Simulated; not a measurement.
# Sc3Ag3In3, PBE: a self-consistent calculation at fixed positions

Program: an electronic-structure code (development build), plane waves with its own PAW datasets. The cell is a known structure type with other elements put in, then strained and with its atoms displaced. It was generated, and needn't be a real material.

## Input

Lengths are in Å, energies in eV and positions fractional. Keys for the starting density, mixing and convergence are left out.

```yaml
crystal:
  lattice:
    - [3.471762, 6.056199, 0.016375]
    - [-3.412853, 6.022188, 0.036485]
    - [-0.012321, 0.018698, 4.231073]
  atoms:
    - { symbol: Sc, position: [0.574167, 0.408632, 0.468569] }
    - { symbol: Sc, position: [0.425563, 0.015143, 0.46866] }
    - { symbol: Sc, position: [0.992688, 0.567518, 0.503205] }
    - { symbol: Ag, position: [0.239201, 0.748383, 0.008644] }
    - { symbol: Ag, position: [0.771527, 0.99799, 0.015687] }
    - { symbol: Ag, position: [0.007529, 0.230114, 0.965091] }
    - { symbol: In, position: [0.6704, 0.660144, 0.987759] }
    - { symbol: In, position: [0.314827, 0.345471, 0.963745] }
    - { symbol: In, position: [0.009527, 0.003262, 0.511883] }
kpoints:
  mp_grid: { grid: [3, 3, 4], shift: [0.0, 0.5, 0.0] }
magnetization:
  spin_polarized: false
scf:
  occupations: { method: fermi_dirac }
  lower_state_search: "off"
hamiltonian:
  pseudopotentials: { kind: paw }
  xc: pbe
basis:
  ecutwfc: 420
```

## Result

- Free energy: -45974.1267 eV per cell, -5108.2363 eV per atom (its zero depends on the PAW datasets)
- Energy extrapolated to zero smearing: -45974.0157 eV per cell
- Valence electrons: 129
- k-points at the start of the run: 19
- Spin: not polarised

Electrons near each atom are the smooth valence density's integral over a sphere (radii in Å: Sc 1.40, Ag 1.40, In 1.40). The spheres may overlap, only waves up to 11 Å⁻¹ are summed, and the values aren't ionic charges.

| Atom | Electrons |
|---|---|
| Sc 1 | 9.47 |
| Sc 2 | 9.48 |
| Sc 3 | 9.52 |
| Ag 4 | 18.30 |
| Ag 5 | 18.25 |
| Ag 6 | 18.36 |
| In 7 | 11.74 |
| In 8 | 11.86 |
| In 9 | 11.84 |

Long-wave Fourier components of the smooth valence density, as its integral over the cell times exp(-iG·r), in electrons:

| h k l | d, Å | Re | Im |
|---|---|---|---|
| 1 1 0 | 6.039 | 12.0 | 1.10 |
| 1 0 0 | 6.006 | 14.4 | -1.63 |
| 0 1 0 | 5.956 | 10.7 | -1.78 |
| 0 0 1 | 4.231 | 31.1 | 1.65 |
| 2 1 0 | 3.490 | 5.92 | -14.0 |
| 1 1 1 | 3.480 | 8.73 | -0.90 |
| 0 1 1 | 3.465 | 6.91 | 0.48 |
| 1 2 0 | 3.460 | 4.93 | 12.7 |
| 1 0 -1 | 3.460 | 3.84 | -5.72 |
| 1 0 1 | 3.458 | 7.79 | 4.24 |
| 1 1 -1 | 3.451 | 2.67 | 2.35 |
| 1 -1 0 | 3.442 | 7.28 | 14.3 |
| 0 1 -1 | 3.434 | -0.85 | 4.72 |
| 2 2 0 | 3.019 | 3.24 | 2.73 |

This state isn't known to be the ground state.
